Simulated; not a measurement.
# Dy2H6O6, PBE: a self-consistent calculation at fixed positions

Program: an electronic-structure code (development build), plane waves with its own PAW datasets. The cell is strained, with displaced atoms. It was generated, and needn't be a real material.

## Input

Lengths are in Å, energies in eV and positions fractional. Keys for the starting density, mixing and convergence are left out.

```yaml
crystal:
  lattice:
    - [6.159478, -0.015157, -0.001452]
    - [-3.092865, 5.346058, -0.041936]
    - [-0.000826, -0.028032, 3.490615]
  atoms:
    - { symbol: Dy, position: [0.329752, 0.651193, 0.268564] }
    - { symbol: Dy, position: [0.682129, 0.333629, 0.754625] }
    - { symbol: H, position: [0.266403, 0.129312, 0.260142] }
    - { symbol: H, position: [0.148773, 0.293522, 0.751629] }
    - { symbol: H, position: [0.86055, 0.149736, 0.256335] }
    - { symbol: H, position: [0.70602, 0.845095, 0.760039] }
    - { symbol: H, position: [0.837908, 0.695199, 0.245884] }
    - { symbol: H, position: [0.149878, 0.853406, 0.754467] }
    - { symbol: O, position: [0.388657, 0.304125, 0.269875] }
    - { symbol: O, position: [0.073075, 0.389891, 0.747216] }
    - { symbol: O, position: [0.673939, 0.063952, 0.238651] }
    - { symbol: O, position: [0.62574, 0.702883, 0.71122] }
    - { symbol: O, position: [0.921653, 0.597727, 0.266741] }
    - { symbol: O, position: [0.312126, 0.911661, 0.753972] }
kpoints:
  mp_grid: { grid: [4, 4, 5], shift: [0.5, 0.0, 0.5] }
magnetization:
  spin_polarized: false
scf:
  occupations: { method: fermi_dirac }
  lower_state_search: "off"
hamiltonian:
  pseudopotentials: { kind: paw }
  xc: pbe
basis:
  ecutwfc: 420
```

## Result

- Free energy: -24710.5816 eV per cell, -1765.0415 eV per atom (its zero depends on the PAW datasets)
- Energy extrapolated to zero smearing: -24709.8144 eV per cell
- Valence electrons: 82
- k-points at the start of the run: 40
- Spin: not polarised

Electrons near each atom are the smooth valence density's integral over a sphere (radii in Å: Dy 1.40, H 0.66, O 0.95). The spheres may overlap, only waves up to 11 Å⁻¹ are summed, and the values aren't ionic charges.

| Atom | Electrons |
|---|---|
| Dy 1 | 17.94 |
| Dy 2 | 17.92 |
| H 3 | 1.09 |
| H 4 | 1.19 |
| H 5 | 1.00 |
| H 6 | 1.72 |
| H 7 | 1.05 |
| H 8 | 1.35 |
| O 9 | 5.87 |
| O 10 | 5.95 |
| O 11 | 5.85 |
| O 12 | 6.07 |
| O 13 | 5.89 |
| O 14 | 5.96 |

Long-wave Fourier components of the smooth valence density, as its integral over the cell times exp(-iG·r), in electrons:

| h k l | d, Å | Re | Im |
|---|---|---|---|
| 1 -1 0 | 5.347 | -19.3 | 1.62 |
| 0 1 0 | 5.338 | -19.2 | -0.28 |
| 1 0 0 | 5.324 | -16.5 | 0.86 |
| 0 0 1 | 3.490 | -3.14 | 0.10 |
| 1 -2 0 | 3.088 | 15.3 | -2.39 |
| 2 -1 0 | 3.080 | 13.8 | -2.47 |
| 1 1 0 | 3.075 | 12.1 | -0.24 |
| 0 1 -1 | 2.943 | -11.1 | -3.27 |
| 1 -1 1 | 2.933 | 12.6 | -3.17 |
| 1 0 -1 | 2.930 | 16.3 | -0.26 |
| 1 -1 -1 | 2.913 | -14.8 | 0.53 |
| 1 0 1 | 2.908 | -14.1 | 2.65 |
| 0 1 1 | 2.900 | 14.8 | -1.17 |
| 2 -2 0 | 2.673 | -11.1 | 1.93 |

This state isn't known to be the ground state.
